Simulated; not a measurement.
# TbRu3B2, PBE0: a self-consistent calculation at fixed positions

Program: an electronic-structure code (development build), plane waves with its own PAW datasets. The cell matches entry 1510821 of the Crystallography Open Database, at 1.006 times its volume per atom.

## Input

Lengths are in Å, energies in eV and positions fractional. Keys for the starting density, mixing and convergence are left out.

```yaml
crystal:
  lattice:
    - [5.50521439, 0.0, 0.0]
    - [-2.75260719, 4.76765592, 0.0]
    - [0.0, 0.0, 3.01559514]
  atoms:
    - { symbol: Tb, position: [0.0, 0.0, 0.0] }
    - { symbol: Ru, position: [0.5, 0.0, 0.5] }
    - { symbol: Ru, position: [0.5, 0.5, 0.5] }
    - { symbol: Ru, position: [0.0, 0.5, 0.5] }
    - { symbol: B, position: [0.3333, 0.6667, 0.0] }
    - { symbol: B, position: [0.6666, 0.3333, 0.0] }
kpoints:
  mp_grid: { grid: [2, 2, 4], shift: [0, 0, 0] }
magnetization:
  spin_polarized: false
scf:
  occupations: { method: fermi_dirac }
hamiltonian:
  pseudopotentials: { kind: paw }
  xc: pbe0
basis:
  ecutwfc: 420
```

## Result

The hybrid ran on the mesh above. Its free energy and density were then corrected to a 4×4×6 mesh, by adding the change that a PBE run showed between the two meshes.

- Free energy: -27891.7659 eV per cell, -4648.6276 eV per atom (its zero depends on the PAW datasets)
- Valence electrons: 73
- Spin: not polarised

Electrons near each atom are the smooth valence density's integral over a sphere (radii in Å: Tb 1.40, Ru 1.40, B 1.15). The spheres may overlap, only waves up to 11 Å⁻¹ are summed, and the values aren't ionic charges.

| Atom | Electrons |
|---|---|
| Tb 1 | 16.76 |
| Ru 2 | 15.56 |
| Ru 3 | 15.56 |
| Ru 4 | 15.56 |
| B 5 | 3.14 |
| B 6 | 3.14 |

Long-wave Fourier components of the smooth valence density, as its integral over the cell times exp(-iG·r), in electrons:

| h k l | d, Å | Re | Im |
|---|---|---|---|
| 0 1 0 | 4.768 | -0.10 | 0.00 |
| 1 -1 0 | 4.768 | -0.11 | 0.00 |
| 1 0 0 | 4.768 | -0.11 | 0.00 |
| 0 0 1 | 3.016 | -14.8 | 0.00 |
| 1 1 0 | 2.753 | 3.95 | 0.00 |
| 1 -2 0 | 2.753 | 3.95 | 0.00 |
| 2 -1 0 | 2.753 | 3.95 | 0.00 |
| 0 1 1 | 2.549 | 17.1 | 0.00 |
| 0 1 -1 | 2.549 | 17.1 | 0.00 |
| 1 0 1 | 2.549 | 17.1 | 0.00 |
| 1 0 -1 | 2.549 | 17.1 | 0.00 |
| 1 -1 1 | 2.549 | 17.1 | 0.00 |
| 1 -1 -1 | 2.549 | 17.1 | 0.00 |
| 0 2 0 | 2.384 | 30.7 | 0.00 |

A later search on this cell and these settings reached a lower state, so the state above isn't the ground state.
